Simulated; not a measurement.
# HfCl2Ge, PBE: a self-consistent calculation at fixed positions

Program: an electronic-structure code (development build), plane waves with its own PAW datasets. The cell is a known structure type with other elements put in, then strained and with its atoms displaced. It was generated, and needn't be a real material.

## Input

Lengths are in Å, energies in eV and positions fractional. Keys for the starting density, mixing and convergence are left out.

```yaml
crystal:
  lattice:
    - [0.043947, 3.228705, 3.221345]
    - [3.406346, 0.000863, 3.264429]
    - [3.547688, 3.413131, -0.140479]
  atoms:
    - { symbol: Hf, position: [0.519305, 0.474441, 0.512908] }
    - { symbol: Cl, position: [0.254963, 0.251965, 0.275336] }
    - { symbol: Cl, position: [0.780066, 0.719735, 0.758998] }
    - { symbol: Ge, position: [0.023021, 0.013008, 0.970556] }
kpoints:
  mp_grid: { grid: [5, 5, 5], shift: [0.0, 0.5, 0.0] }
magnetization:
  spin_polarized: false
scf:
  occupations: { method: fermi_dirac }
  lower_state_search: "off"
hamiltonian:
  pseudopotentials: { kind: paw }
  xc: pbe
basis:
  ecutwfc: 420
```

## Result

- Free energy: -22175.5725 eV per cell, -5543.8931 eV per atom (its zero depends on the PAW datasets)
- Energy extrapolated to zero smearing: -22175.5322 eV per cell
- Valence electrons: 54
- k-points at the start of the run: 63
- Spin: not polarised

Electrons near each atom are the smooth valence density's integral over a sphere (radii in Å: Hf 1.40, Cl 1.28, Ge 1.40). The spheres may overlap, only waves up to 11 Å⁻¹ are summed, and the values aren't ionic charges.

| Atom | Electrons |
|---|---|
| Hf 1 | 23.71 |
| Cl 2 | 6.25 |
| Cl 3 | 6.25 |
| Ge 4 | 12.69 |

Long-wave Fourier components of the smooth valence density, as its integral over the cell times exp(-iG·r), in electrons:

| h k l | d, Å | Re | Im |
|---|---|---|---|
| 0 0 1 | 4.061 | -9.78 | 3.80 |
| 0 1 0 | 3.845 | -9.59 | -4.19 |
| 1 1 1 | 3.837 | -8.24 | 0.29 |
| 1 0 0 | 3.772 | -8.09 | 0.73 |
| 0 1 1 | 3.450 | 21.0 | 2.71 |
| 1 0 1 | 3.313 | 20.5 | -1.63 |
| 1 1 0 | 3.308 | 20.4 | -1.35 |
| 1 1 2 | 2.456 | 27.9 | -1.77 |
| 1 0 -1 | 2.420 | 27.4 | -3.30 |
| 0 1 -1 | 2.407 | 26.9 | 2.23 |
| 1 2 1 | 2.357 | 26.9 | 0.53 |
| 1 -1 0 | 2.328 | 26.0 | -5.32 |
| 2 1 1 | 2.280 | 25.6 | -4.71 |
| 0 1 2 | 2.124 | -5.01 | 2.14 |

This state isn't known to be the ground state.
